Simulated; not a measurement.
# O6Sr2CuTe, r2SCAN0: a self-consistent calculation at fixed positions

Program: an electronic-structure code (development build), plane waves with its own PAW datasets. The cell is strained, with displaced atoms. It was generated, and needn't be a real material.

## Input

Lengths are in Å, energies in eV and positions fractional. Keys for the starting density, mixing and convergence are left out.

```yaml
crystal:
  lattice:
    - [-0.027761, 5.566339, -0.041695]
    - [5.579697, -0.027761, 0.000381]
    - [2.775671, 2.801789, -4.323564]
  atoms:
    - { symbol: O, position: [0.188958, 0.282691, 0.992845] }
    - { symbol: O, position: [0.298305, 0.794305, 0.988747] }
    - { symbol: O, position: [0.801576, 0.714913, 0.98369] }
    - { symbol: O, position: [0.683036, 0.217234, 0.031522] }
    - { symbol: O, position: [0.29138, 0.266212, 0.434384] }
    - { symbol: O, position: [0.734231, 0.712881, 0.554122] }
    - { symbol: Sr, position: [0.74733, 0.26835, 0.484917] }
    - { symbol: Sr, position: [0.259383, 0.746603, 0.521333] }
    - { symbol: Cu, position: [0.001924, 0.007338, 0.001128] }
    - { symbol: Te, position: [0.480695, 0.49413, 0.016619] }
kpoints:
  mp_grid: { grid: [2, 2, 3], shift: [0, 0, 0] }
magnetization:
  spin_polarized: false
scf:
  occupations: { method: fermi_dirac }
hamiltonian:
  pseudopotentials: { kind: paw }
  xc: r2scan0
basis:
  ecutwfc: 500
```

## Result

The hybrid ran on the mesh above. Its free energy and density were then corrected to a 4×4×4 mesh, by adding the change that an r2SCAN run showed between the two meshes.

- Free energy: -24145.1427 eV per cell, -2414.5143 eV per atom (its zero depends on the PAW datasets)
- Valence electrons: 91
- k-points at the start of the run: 8
- Spin: not polarised

Electrons near each atom are the smooth valence density's integral over a sphere (radii in Å: O 0.95, Sr 1.40, Cu 1.40, Te 1.40). The spheres may overlap, only waves up to 11 Å⁻¹ are summed, and the values aren't ionic charges.

| Atom | Electrons |
|---|---|
| O 1 | 5.75 |
| O 2 | 5.75 |
| O 3 | 5.73 |
| O 4 | 5.78 |
| O 5 | 5.85 |
| O 6 | 5.71 |
| Sr 7 | 7.96 |
| Sr 8 | 7.99 |
| Cu 9 | 18.82 |
| Te 10 | 15.15 |

Long-wave Fourier components of the smooth valence density, as the integral over the cell of the density times exp(-iG·r), in electrons:

| h k l | d, Å | Re | Im |
|---|---|---|---|
| 1 0 1 | 4.706 | 5.54 | -0.10 |
| 0 1 0 | 4.682 | 2.14 | -1.37 |
| 0 1 1 | 4.681 | 0.25 | -0.67 |
| 1 0 0 | 4.642 | 2.16 | -1.50 |
| 0 0 1 | 4.303 | 26.3 | -1.29 |
| 1 -1 0 | 3.960 | 23.6 | -1.16 |
| 1 1 1 | 3.921 | 24.2 | -0.68 |
| 1 -1 1 | 2.929 | 22.2 | 1.65 |
| 1 1 2 | 2.913 | 23.2 | -5.43 |
| 1 -1 -1 | 2.898 | 22.4 | 2.39 |
| 1 1 0 | 2.883 | 21.8 | -0.06 |
| 0 2 1 | 2.790 | 23.6 | -0.76 |
| 2 0 1 | 2.783 | 25.5 | -2.13 |
| 1 0 2 | 2.565 | 9.51 | 0.87 |

This state isn't known to be the ground state.
